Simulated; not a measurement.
# Si2Ru2Pt2, a composed functional: a self-consistent calculation at fixed positions

Program: an electronic-structure code (development build), plane waves with its own PAW datasets. The cell is a known structure type with other elements put in, at an estimated volume. It was generated, and needn't be a real material.

## Input

Lengths are in Å, energies in eV and positions fractional. Keys for the starting density, mixing and convergence are left out.

```yaml
crystal:
  lattice:
    - [3.793861, 0.0, 0.0]
    - [0.0, 3.793861, 0.0]
    - [0.0, 0.0, 6.064009]
  atoms:
    - { symbol: Si, position: [0.25, 0.25, 0.175] }
    - { symbol: Si, position: [0.75, 0.75, 0.825] }
    - { symbol: Ru, position: [0.75, 0.25, 0.0] }
    - { symbol: Ru, position: [0.25, 0.75, 0.0] }
    - { symbol: Pt, position: [0.25, 0.25, 0.679] }
    - { symbol: Pt, position: [0.75, 0.75, 0.321] }
kpoints:
  mp_grid: { grid: [5, 5, 3], shift: [0.5, 0.5, 0.5] }
magnetization:
  spin_polarized: false
scf:
  occupations: { method: fermi_dirac }
  lower_state_search: "off"
hamiltonian:
  pseudopotentials: { kind: paw }
  xc: { exchange: r2scan, correlation: pbesol }
basis:
  ecutwfc: 500
```

## Result

- Free energy: -38177.6812 eV per cell, -6362.9469 eV per atom (its zero depends on the PAW datasets)
- Energy extrapolated to zero smearing: -38177.6236 eV per cell
- Valence electrons: 76
- k-points at the start of the run: 12
- Spin: not polarised

Electrons near each atom are the smooth valence density's integral over a sphere (radii in Å: Si 1.40, Ru 1.40, Pt 1.40). The spheres may overlap, only waves up to 11 Å⁻¹ are summed, and the values aren't ionic charges.

| Atom | Electrons |
|---|---|
| Si 1 | 4.85 |
| Si 2 | 4.85 |
| Ru 3 | 16.34 |
| Ru 4 | 16.34 |
| Pt 5 | 16.93 |
| Pt 6 | 16.93 |

Long-wave Fourier components of the smooth valence density, as its integral over the cell times exp(-iG·r), in electrons:

| h k l | d, Å | Re | Im |
|---|---|---|---|
| 0 0 1 | 6.064 | 17.1 | 0.00 |
| 0 1 1 | 3.216 | 18.6 | 0.00 |
| 0 1 -1 | 3.216 | -18.6 | 0.00 |
| 1 0 1 | 3.216 | 18.6 | 0.00 |
| 1 0 -1 | 3.216 | -18.6 | 0.00 |
| 0 0 2 | 3.032 | 4.66 | 0.00 |
| 1 1 0 | 2.683 | -3.43 | 0.00 |
| 1 -1 0 | 2.683 | 3.43 | 0.00 |
| 1 1 1 | 2.453 | 22.6 | 0.00 |
| 1 1 -1 | 2.453 | 22.6 | 0.00 |
| 1 -1 1 | 2.453 | -22.6 | 0.00 |
| 1 -1 -1 | 2.453 | -22.6 | 0.00 |
| 0 1 2 | 2.369 | -13.8 | 0.00 |
| 0 1 -2 | 2.369 | 13.8 | 0.00 |

This state isn't known to be the ground state.
